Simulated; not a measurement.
# CrNaS2, PBE0: a self-consistent calculation at fixed positions

Program: an electronic-structure code (development build), plane waves with its own PAW datasets. The cell is a crystal's, with a point defect. It was generated, and needn't be a real material.

## Input

Lengths are in Å, energies in eV and positions fractional. Keys for the starting density, mixing and convergence are left out.

```yaml
crystal:
  lattice:
    - [3.631567, 0.000398, -0.003358]
    - [-1.815439, 2.998149, 0.012773]
    - [-0.005939, -1.977111, 6.152704]
  atoms:
    - { symbol: Cr, position: [0.504936, 0.97167, 0.450552], spin: 3.0 }
    - { symbol: Na, position: [0.997182, 0.987425, 0.016269] }
    - { symbol: S, position: [0.276433, 0.528043, 0.700506] }
    - { symbol: S, position: [0.806545, 0.466466, 0.268223] }
kpoints:
  mp_grid: { grid: [6, 6, 3], shift: [0, 0, 0] }
magnetization:
  spin_polarized: true
scf:
  occupations: { method: fermi_dirac }
hamiltonian:
  pseudopotentials: { kind: paw }
  xc: pbe0
basis:
  ecutwfc: 420
```

## Result

- Free energy: -6672.8058 eV per cell, -1668.2014 eV per atom (its zero depends on the PAW datasets)
- Energy extrapolated to zero smearing: -6672.8058 eV per cell
- Valence electrons: 35
- k-points at the start of the run: 56
- Spin: collinear
- Total spin moment of the cell: about 3.0 μB

Electrons near each atom are the smooth valence density's integral over a sphere (radii in Å: Cr 1.40, Na 1.40, S 1.32). The spheres may overlap, only waves up to 11 Å⁻¹ are summed, and the values aren't ionic charges. The spin moments are the program's own, from other spheres that don't overlap.

| Atom | Electrons | Spin moment, μB |
|---|---|---|
| Cr 1 | 13.42 | 2.68 |
| Na 2 | 8.52 | 0.00 |
| S 3 | 5.37 | -0.11 |
| S 4 | 5.69 | -0.05 |

Long-wave Fourier components of the smooth valence density, as the integral over the cell of the density times exp(-iG·r), in electrons:

| h k l | d, Å | Re | Im |
|---|---|---|---|
| 0 0 1 | 6.160 | -5.84 | -4.77 |
| 0 0 2 | 3.080 | 9.27 | 3.13 |
| 1 -1 0 | 3.066 | -4.09 | 1.96 |
| 1 0 0 | 3.065 | -2.19 | 0.34 |
| 0 1 -1 | 2.956 | -0.54 | 2.21 |
| 1 0 -1 | 2.943 | 10.4 | -0.44 |
| 1 -1 1 | 2.939 | 11.2 | 0.70 |
| 0 1 0 | 2.858 | 10.6 | 2.02 |
| 1 -1 -1 | 2.584 | 17.1 | -5.38 |
| 1 0 1 | 2.581 | 17.9 | 1.20 |
| 0 1 -2 | 2.507 | 16.1 | -2.29 |
| 1 0 -2 | 2.376 | 0.50 | 5.57 |
| 1 -1 2 | 2.372 | 0.68 | -4.85 |
| 0 1 1 | 2.337 | -0.87 | -3.74 |

This state isn't known to be the ground state. A hybrid can settle in a wrong state on a partly filled d or f shell, so these values are doubtful.
